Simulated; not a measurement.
# Nd2Co9, PBE: a self-consistent calculation at fixed positions

Program: an electronic-structure code (development build), plane waves with its own PAW datasets. The cell is a crystal's, with a point defect. It was generated, and needn't be a real material.

## Input

Lengths are in Å, energies in eV and positions fractional. Keys for the starting density, mixing and convergence are left out.

```yaml
crystal:
  lattice:
    - [2.513417, 4.375335, -0.003916]
    - [-2.362241, 4.288053, 0.059058]
    - [-0.099486, 0.050294, 7.934414]
  atoms:
    - { symbol: Nd, position: [0.947432, 0.0188, 0.010885] }
    - { symbol: Nd, position: [0.013881, 0.993585, 0.501865] }
    - { symbol: Co, position: [0.552839, 0.477133, 0.259216] }
    - { symbol: Co, position: [0.462112, 0.51664, 0.747123] }
    - { symbol: Co, position: [0.444041, 0.025988, 0.748011] }
    - { symbol: Co, position: [0.010728, 0.46294, 0.260098] }
    - { symbol: Co, position: [0.953624, 0.506733, 0.751531] }
    - { symbol: Co, position: [0.324155, 0.327816, 0.003507] }
    - { symbol: Co, position: [0.309619, 0.370691, 0.529086] }
    - { symbol: Co, position: [0.641633, 0.697431, 0.994368] }
    - { symbol: Co, position: [0.663414, 0.676903, 0.494064] }
kpoints:
  mp_grid: { grid: [4, 4, 3], shift: [0.5, 0.5, 0.0] }
magnetization:
  spin_polarized: false
scf:
  occupations: { method: fermi_dirac }
  lower_state_search: "off"
hamiltonian:
  pseudopotentials: { kind: paw }
  xc: pbe
basis:
  ecutwfc: 420
```

## Result

- Free energy: -60792.1429 eV per cell, -5526.5584 eV per atom (its zero depends on the PAW datasets)
- Energy extrapolated to zero smearing: -60791.4325 eV per cell
- Valence electrons: 181
- k-points at the start of the run: 24
- Spin: not polarised

Electrons near each atom are the smooth valence density's integral over a sphere (radii in Å: Nd 1.40, Co 1.39). The spheres may overlap, only waves up to 11 Å⁻¹ are summed, and the values aren't ionic charges.

| Atom | Electrons |
|---|---|
| Nd 1 | 11.65 |
| Nd 2 | 11.66 |
| Co 3 | 16.67 |
| Co 4 | 17.02 |
| Co 5 | 17.05 |
| Co 6 | 16.67 |
| Co 7 | 16.93 |
| Co 8 | 16.76 |
| Co 9 | 17.01 |
| Co 10 | 16.76 |
| Co 11 | 16.78 |

Long-wave Fourier components of the smooth valence density, as its integral over the cell times exp(-iG·r), in electrons:

| h k l | d, Å | Re | Im |
|---|---|---|---|
| 0 0 1 | 7.932 | -2.07 | 18.1 |
| 1 1 0 | 4.329 | -25.7 | -7.54 |
| 1 0 0 | 4.312 | -23.5 | -1.04 |
| 0 1 0 | 4.183 | -52.4 | -2.98 |
| 0 0 2 | 3.966 | 2.50 | -2.20 |
| 1 1 1 | 3.822 | -5.17 | -13.3 |
| 1 0 -1 | 3.814 | -13.0 | 17.9 |
| 1 1 -1 | 3.779 | 0.18 | 15.9 |
| 1 0 1 | 3.763 | 7.20 | -12.5 |
| 0 1 1 | 3.744 | 2.57 | 8.56 |
| 0 1 -1 | 3.657 | 9.47 | -13.8 |
| 1 1 2 | 2.944 | 5.99 | 8.56 |
| 1 0 -2 | 2.943 | 6.03 | -0.79 |
| 0 1 2 | 2.920 | 20.8 | 6.38 |

This state isn't known to be the ground state.
